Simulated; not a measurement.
# Br2, r2SCAN: a self-consistent calculation at fixed positions

Program: an electronic-structure code (development build), plane waves with its own PAW datasets. The system is an isolated atom, molecule or cluster in a periodic box.

## Input

Lengths are in Å, energies in eV and positions fractional. Keys for the starting density, mixing and convergence are left out.

```yaml
crystal:
  lattice:
    - [11.085188, 0.0, 0.0]
    - [0.0, 10.992328, 0.0]
    - [0.0, 0.0, 11.913481]
  atoms:
    - { symbol: Br, position: [0.282954, 0.489736, 0.540873] }
    - { symbol: Br, position: [0.031498, 0.629845, 0.548945] }
kpoints:
  mp_grid: { grid: [1, 1, 1], shift: [0.0, 0.0, 0.0] }
magnetization:
  spin_polarized: false
scf:
  occupations: { method: cold, width: 0.0115 }
  lower_state_search: "off"
hamiltonian:
  pseudopotentials: { kind: paw }
  xc: r2scan
basis:
  ecutwfc: 500
```

## Result

- Free energy: -5583.3745 eV per cell, -2791.6872 eV per atom (its zero depends on the PAW datasets)
- Energy extrapolated to zero smearing: -5583.3745 eV per cell
- Valence electrons: 14
- k-points at the start of the run: 1
- Spin: not polarised

Electrons near each atom are the smooth valence density's integral over a sphere (radii in Å: Br 1.40). The spheres may overlap, only waves up to 11 Å⁻¹ are summed, and the values aren't ionic charges.

| Atom | Electrons |
|---|---|
| Br 1 | 5.70 |
| Br 2 | 5.70 |

Long-wave Fourier components of the smooth valence density, as its integral over the cell times exp(-iG·r), in electrons:

| h k l | d, Å | Re | Im |
|---|---|---|---|
| 0 0 1 | 11.914 | -12.6 | 3.66 |
| 1 0 0 | 11.085 | 5.11 | -7.76 |
| 0 1 0 | 10.992 | -11.0 | 4.33 |
| 1 0 1 | 8.115 | -2.65 | 8.54 |
| 1 0 -1 | 8.115 | -6.48 | 5.52 |
| 0 1 1 | 8.079 | 8.68 | -6.71 |
| 0 1 -1 | 8.079 | 11.2 | -1.05 |
| 1 1 0 | 7.805 | -2.34 | 11.1 |
| 1 -1 0 | 7.805 | -3.45 | 2.43 |
| 1 1 1 | 6.529 | -0.81 | -10.8 |
| 1 1 -1 | 6.529 | 4.98 | -9.36 |
| 1 -1 1 | 6.529 | 2.65 | -3.30 |
| 1 -1 -1 | 6.529 | 3.49 | -1.20 |
| 0 0 2 | 5.957 | 9.19 | -5.82 |

This state isn't known to be the ground state.
